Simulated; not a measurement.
# Ir2P2O7, r2SCAN: a self-consistent calculation at fixed positions

Program: an electronic-structure code (development build), plane waves with its own PAW datasets. The cell is a known structure type with other elements put in, at an estimated volume. It was generated, and needn't be a real material.

## Input

Lengths are in Å, energies in eV and positions fractional. Keys for the starting density, mixing and convergence are left out.

```yaml
crystal:
  lattice:
    - [-4.684524, 0.0, 0.0]
    - [-0.749348, -4.414263, 3.35514]
    - [-0.749348, 4.414263, 3.35514]
  atoms:
    - { symbol: Ir, position: [0.5, 0.3074, 0.6926] }
    - { symbol: Ir, position: [0.5, 0.6926, 0.3074] }
    - { symbol: P, position: [0.088, 0.213, 0.213] }
    - { symbol: P, position: [0.912, 0.787, 0.787] }
    - { symbol: O, position: [0.786, 0.369, 0.369] }
    - { symbol: O, position: [0.214, 0.631, 0.631] }
    - { symbol: O, position: [0.272, 0.077, 0.373] }
    - { symbol: O, position: [0.728, 0.627, 0.923] }
    - { symbol: O, position: [0.728, 0.923, 0.627] }
    - { symbol: O, position: [0.272, 0.373, 0.077] }
    - { symbol: O, position: [0.0, 0.0, 0.0] }
kpoints:
  mp_grid: { grid: [4, 4, 4], shift: [0.5, 0.5, 0.5] }
magnetization:
  spin_polarized: false
scf:
  occupations: { method: fermi_dirac }
  lower_state_search: "off"
hamiltonian:
  pseudopotentials: { kind: paw }
  xc: r2scan
basis:
  ecutwfc: 500
```

## Result

- Free energy: -29389.6581 eV per cell, -2671.7871 eV per atom (its zero depends on the PAW datasets)
- Energy extrapolated to zero smearing: -29389.5569 eV per cell
- Valence electrons: 86
- k-points at the start of the run: 20
- Spin: not polarised

Electrons near each atom are the smooth valence density's integral over a sphere (radii in Å: Ir 1.40, P 1.39, O 0.95). The spheres may overlap, only waves up to 11 Å⁻¹ are summed, and the values aren't ionic charges.

| Atom | Electrons |
|---|---|
| Ir 1 | 15.55 |
| Ir 2 | 15.55 |
| P 3 | 8.71 |
| P 4 | 8.71 |
| O 5 | 5.85 |
| O 6 | 5.85 |
| O 7 | 5.83 |
| O 8 | 5.83 |
| O 9 | 5.83 |
| O 10 | 5.83 |
| O 11 | 6.04 |

Long-wave Fourier components of the smooth valence density, as its integral over the cell times exp(-iG·r), in electrons:

| h k l | d, Å | Re | Im |
|---|---|---|---|
| 0 0 1 | 5.342 | -8.33 | 0.00 |
| 0 1 0 | 5.342 | -8.33 | 0.00 |
| 1 0 0 | 4.572 | -16.7 | 0.00 |
| 0 1 -1 | 4.414 | -4.34 | 0.00 |
| 1 0 1 | 3.816 | 5.55 | 0.00 |
| 1 1 0 | 3.816 | 5.55 | 0.00 |
| 0 1 1 | 3.355 | 4.53 | 0.00 |
| 1 0 -1 | 3.209 | 17.0 | 0.00 |
| 1 -1 0 | 3.209 | 17.0 | 0.00 |
| 1 1 -1 | 3.176 | 25.7 | 0.00 |
| 1 -1 1 | 3.176 | 25.7 | 0.00 |
| 1 1 1 | 3.039 | -30.4 | 0.00 |
| 0 1 -2 | 2.695 | 12.4 | 0.00 |
| 0 2 -1 | 2.695 | 12.4 | 0.00 |

This state isn't known to be the ground state.
